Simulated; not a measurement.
# Si2S2Zr2, a composed functional: a self-consistent calculation at fixed positions

Program: an electronic-structure code (development build), plane waves with its own PAW datasets. The cell is a known structure type with other elements put in, at an estimated volume. It was generated, and needn't be a real material.

## Input

Lengths are in Å, energies in eV and positions fractional. Keys for the starting density, mixing and convergence are left out.

```yaml
crystal:
  lattice:
    - [3.566554, 0.0, 0.0]
    - [0.0, 3.566554, 0.0]
    - [0.0, 0.0, 8.227481]
  atoms:
    - { symbol: Si, position: [0.0, 0.0, 0.0] }
    - { symbol: Si, position: [0.5, 0.5, 0.0] }
    - { symbol: S, position: [0.5, 0.0, 0.6219] }
    - { symbol: S, position: [0.0, 0.5, 0.3781] }
    - { symbol: Zr, position: [0.5, 0.0, 0.2574] }
    - { symbol: Zr, position: [0.0, 0.5, 0.7426] }
kpoints:
  mp_grid: { grid: [5, 5, 3], shift: [0.0, 0.0, 0.5] }
magnetization:
  spin_polarized: false
scf:
  occupations: { method: fermi_dirac }
  lower_state_search: "off"
hamiltonian:
  pseudopotentials: { kind: paw }
  xc: { exchange: { rpw86: 0.48, rpbe: 0.52 }, correlation: lyp }
basis:
  ecutwfc: 420
```

## Result

- Free energy: -11526.8984 eV per cell, -1921.1497 eV per atom (its zero depends on the PAW datasets)
- Energy extrapolated to zero smearing: -11526.8694 eV per cell
- Valence electrons: 44
- k-points at the start of the run: 12
- Spin: not polarised

Electrons near each atom are the smooth valence density's integral over a sphere (radii in Å: Si 1.40, S 1.32, Zr 1.40). The spheres may overlap, only waves up to 11 Å⁻¹ are summed, and the values aren't ionic charges.

| Atom | Electrons |
|---|---|
| Si 1 | 3.69 |
| Si 2 | 3.69 |
| S 3 | 5.46 |
| S 4 | 5.46 |
| Zr 5 | 10.06 |
| Zr 6 | 10.06 |

Long-wave Fourier components of the smooth valence density, as its integral over the cell times exp(-iG·r), in electrons:

| h k l | d, Å | Re | Im |
|---|---|---|---|
| 0 0 1 | 8.227 | -1.93 | 0.00 |
| 0 0 2 | 4.114 | -11.3 | 0.00 |
| 0 1 1 | 3.272 | 0.00 | -8.74 |
| 0 1 -1 | 3.272 | 0.00 | 8.74 |
| 1 0 1 | 3.272 | 0.00 | 8.74 |
| 1 0 -1 | 3.272 | 0.00 | -8.74 |
| 0 0 3 | 2.743 | 5.91 | 0.00 |
| 0 1 2 | 2.695 | 0.00 | -3.58 |
| 0 1 -2 | 2.695 | 0.00 | 3.58 |
| 1 0 2 | 2.695 | 0.00 | 3.58 |
| 1 0 -2 | 2.695 | 0.00 | -3.58 |
| 1 1 0 | 2.522 | -11.9 | 0.00 |
| 1 -1 0 | 2.522 | -11.9 | 0.00 |
| 1 1 1 | 2.411 | 3.80 | 0.00 |

This state isn't known to be the ground state.
